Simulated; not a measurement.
# Hg2Cl2, a composed functional: a self-consistent calculation at fixed positions

Program: an electronic-structure code (development build), plane waves with its own PAW datasets. The cell is a known structure type with other elements put in, then strained and with its atoms displaced. It was generated, and needn't be a real material.

## Input

Lengths are in Å, energies in eV and positions fractional. Keys for the starting density, mixing and convergence are left out.

```yaml
crystal:
  lattice:
    - [-0.097426, 6.43865, 0.099329]
    - [6.551031, -0.097426, -0.103183]
    - [3.313892, 3.086776, -5.379099]
  atoms:
    - { symbol: Hg, position: [0.092666, 0.103693, 0.790409] }
    - { symbol: Hg, position: [0.880407, 0.88686, 0.196476] }
    - { symbol: Cl, position: [0.367425, 0.363611, 0.290503] }
    - { symbol: Cl, position: [0.696738, 0.650791, 0.662519] }
kpoints:
  mp_grid: { grid: [2, 2, 2], shift: [0, 0, 0] }
magnetization:
  spin_polarized: false
scf:
  occupations: { method: gaussian, width: 0.0448 }
hamiltonian:
  pseudopotentials: { kind: paw }
  xc: { exchange: pbe, correlation: pbe, exx: { coeff: 0.229 } }
basis:
  ecutwfc: 420
```

## Result

The hybrid ran on the mesh above. Its free energy and density were then corrected to a 3×3×4 mesh, by adding the change that a PBE run showed between the two meshes.

- Free energy: -29788.0491 eV per cell, -7447.0123 eV per atom (its zero depends on the PAW datasets)
- Valence electrons: 54
- k-points at the start of the run: 8
- Spin: not polarised

Electrons near each atom are the smooth valence density's integral over a sphere (radii in Å: Hg 1.40, Cl 1.28). The spheres may overlap, only waves up to 11 Å⁻¹ are summed, and the values aren't ionic charges.

| Atom | Electrons |
|---|---|
| Hg 1 | 18.79 |
| Hg 2 | 18.83 |
| Cl 3 | 6.11 |
| Cl 4 | 6.15 |

Long-wave Fourier components of the smooth valence density, as the integral over the cell of the density times exp(-iG·r), in electrons:

| h k l | d, Å | Re | Im |
|---|---|---|---|
| 0 1 1 | 5.670 | 22.7 | 1.46 |
| 1 0 0 | 5.596 | 20.9 | 3.44 |
| 0 1 0 | 5.515 | 19.2 | 1.09 |
| 1 0 1 | 5.448 | 20.7 | 3.87 |
| 0 0 1 | 5.373 | 5.36 | -0.31 |
| 1 -1 0 | 4.657 | 42.6 | 0.11 |
| 1 1 1 | 4.523 | 41.8 | 3.87 |
| 1 -1 -1 | 3.599 | 4.53 | 1.52 |
| 1 1 2 | 3.461 | 6.29 | 1.84 |
| 1 1 0 | 3.460 | 3.33 | 1.52 |
| 1 -1 1 | 3.445 | 5.51 | 0.81 |
| 0 2 1 | 3.273 | 34.2 | 3.11 |
| 2 0 1 | 3.217 | 33.1 | 3.62 |
| 0 1 2 | 3.185 | 0.10 | 1.09 |

This state isn't known to be the ground state.
